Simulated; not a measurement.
# Li8Fe4Si4O16, r2SCAN: a self-consistent calculation at fixed positions

Program: an electronic-structure code (development build), plane waves with its own PAW datasets. The cell is a slab in vacuum. It was generated, and needn't be a real material.

## Input

Lengths are in Å, energies in eV and positions fractional. Keys for the starting density, mixing and convergence are left out.

```yaml
crystal:
  lattice:
    - [5.260937, 0.0, 0.0]
    - [0.009005, -6.168056, 0.0]
    - [0.0, 0.0, 18.087774]
  atoms:
    - { symbol: Li, position: [0.321651, 0.251209, 0.090113] }
    - { symbol: Li, position: [0.336656, 0.234148, 0.365571] }
    - { symbol: Li, position: [0.686955, 0.240376, 0.215231] }
    - { symbol: Li, position: [0.635299, 0.236334, 0.501717] }
    - { symbol: Li, position: [0.327584, 0.766654, 0.096938] }
    - { symbol: Li, position: [0.290163, 0.725126, 0.359278] }
    - { symbol: Li, position: [0.646147, 0.727497, 0.214862] }
    - { symbol: Li, position: [0.625786, 0.71998, 0.490145] }
    - { symbol: Fe, position: [0.829429, 0.509092, 0.080452] }
    - { symbol: Fe, position: [0.747872, 0.476639, 0.356073] }
    - { symbol: Fe, position: [0.208176, 0.965265, 0.219978] }
    - { symbol: Fe, position: [0.100904, 0.960524, 0.49316] }
    - { symbol: Si, position: [0.84121, 0.012563, 0.096053] }
    - { symbol: Si, position: [0.838081, 0.960442, 0.344608] }
    - { symbol: Si, position: [0.170351, 0.504187, 0.224344] }
    - { symbol: Si, position: [0.11447, 0.48071, 0.483328] }
    - { symbol: O, position: [0.705057, 0.229375, 0.063662] }
    - { symbol: O, position: [0.657659, 0.220824, 0.330114] }
    - { symbol: O, position: [0.291644, 0.264583, 0.187296] }
    - { symbol: O, position: [0.243567, 0.289734, 0.459975] }
    - { symbol: O, position: [0.684538, 0.788751, 0.051915] }
    - { symbol: O, position: [0.651819, 0.77166, 0.320855] }
    - { symbol: O, position: [0.304138, 0.6993, 0.184763] }
    - { symbol: O, position: [0.278045, 0.701123, 0.46203] }
    - { symbol: O, position: [0.123374, 0.975323, 0.060926] }
    - { symbol: O, position: [0.109402, 0.97079, 0.33585] }
    - { symbol: O, position: [0.87307, 0.458449, 0.201082] }
    - { symbol: O, position: [0.805069, 0.505897, 0.461694] }
    - { symbol: O, position: [0.203203, 0.482656, 0.060039] }
    - { symbol: O, position: [0.119902, 0.472969, 0.315414] }
    - { symbol: O, position: [0.831407, 0.988331, 0.186934] }
    - { symbol: O, position: [0.775274, 0.988061, 0.44215] }
kpoints:
  mp_grid: { grid: [4, 3, 1], shift: [0.5, 0.5, 0.0] }
magnetization:
  spin_polarized: false
scf:
  occupations: { method: fermi_dirac }
  lower_state_search: "off"
hamiltonian:
  pseudopotentials: { kind: paw }
  xc: r2scan
basis:
  ecutwfc: 500
```

## Result

- Free energy: -31246.4478 eV per cell, -976.4515 eV per atom (its zero depends on the PAW datasets)
- Energy extrapolated to zero smearing: -31246.2315 eV per cell
- Valence electrons: 200
- k-points at the start of the run: 6
- Spin: not polarised

Electrons near each atom are the smooth valence density's integral over a sphere (radii in Å: Li 1.40, Fe 1.40, Si 1.40, O 0.95). The spheres may overlap, only waves up to 11 Å⁻¹ are summed, and the values aren't ionic charges.

| Atom | Electrons |
|---|---|
| Li 1 | 4.69 |
| Li 2 | 4.01 |
| Li 3 | 4.45 |
| Li 4 | 2.90 |
| Li 5 | 4.76 |
| Li 6 | 4.03 |
| Li 7 | 3.81 |
| Li 8 | 4.00 |
| Fe 9 | 15.67 |
| Fe 10 | 16.40 |
| Fe 11 | 15.87 |
| Fe 12 | 15.55 |
| Si 13 | 6.60 |
| Si 14 | 7.11 |
| Si 15 | 6.85 |
| Si 16 | 6.92 |
| O 17 | 5.83 |
| O 18 | 5.85 |
| O 19 | 5.81 |
| O 20 | 6.01 |
| O 21 | 5.67 |
| O 22 | 5.91 |
| O 23 | 6.01 |
| O 24 | 5.87 |
| O 25 | 5.79 |
| O 26 | 6.01 |
| O 27 | 5.85 |
| O 28 | 5.86 |
| O 29 | 5.54 |
| O 30 | 5.80 |
| O 31 | 5.86 |
| O 32 | 5.77 |

Long-wave Fourier components of the smooth valence density, as its integral over the cell times exp(-iG·r), in electrons:

| h k l | d, Å | Re | Im |
|---|---|---|---|
| 0 0 1 | 18.088 | -17.0 | -118 |
| 0 0 2 | 9.044 | 14.0 | -5.02 |
| 0 1 0 | 6.168 | -2.39 | 5.03 |
| 0 0 3 | 6.029 | -18.1 | -39.5 |
| 0 1 1 | 5.838 | -6.84 | 1.75 |
| 0 1 -1 | 5.838 | -9.35 | -4.96 |
| 1 0 0 | 5.261 | 27.1 | 4.36 |
| 0 1 2 | 5.096 | -1.57 | -1.58 |
| 0 1 -2 | 5.096 | -4.41 | 6.71 |
| 1 0 1 | 5.052 | -1.01 | -5.75 |
| 1 0 -1 | 5.052 | -7.46 | 17.1 |
| 1 0 2 | 4.548 | -0.35 | 0.14 |
| 1 0 -2 | 4.548 | 18.7 | 11.6 |
| 0 0 4 | 4.522 | 11.7 | -9.10 |

This state isn't known to be the ground state.
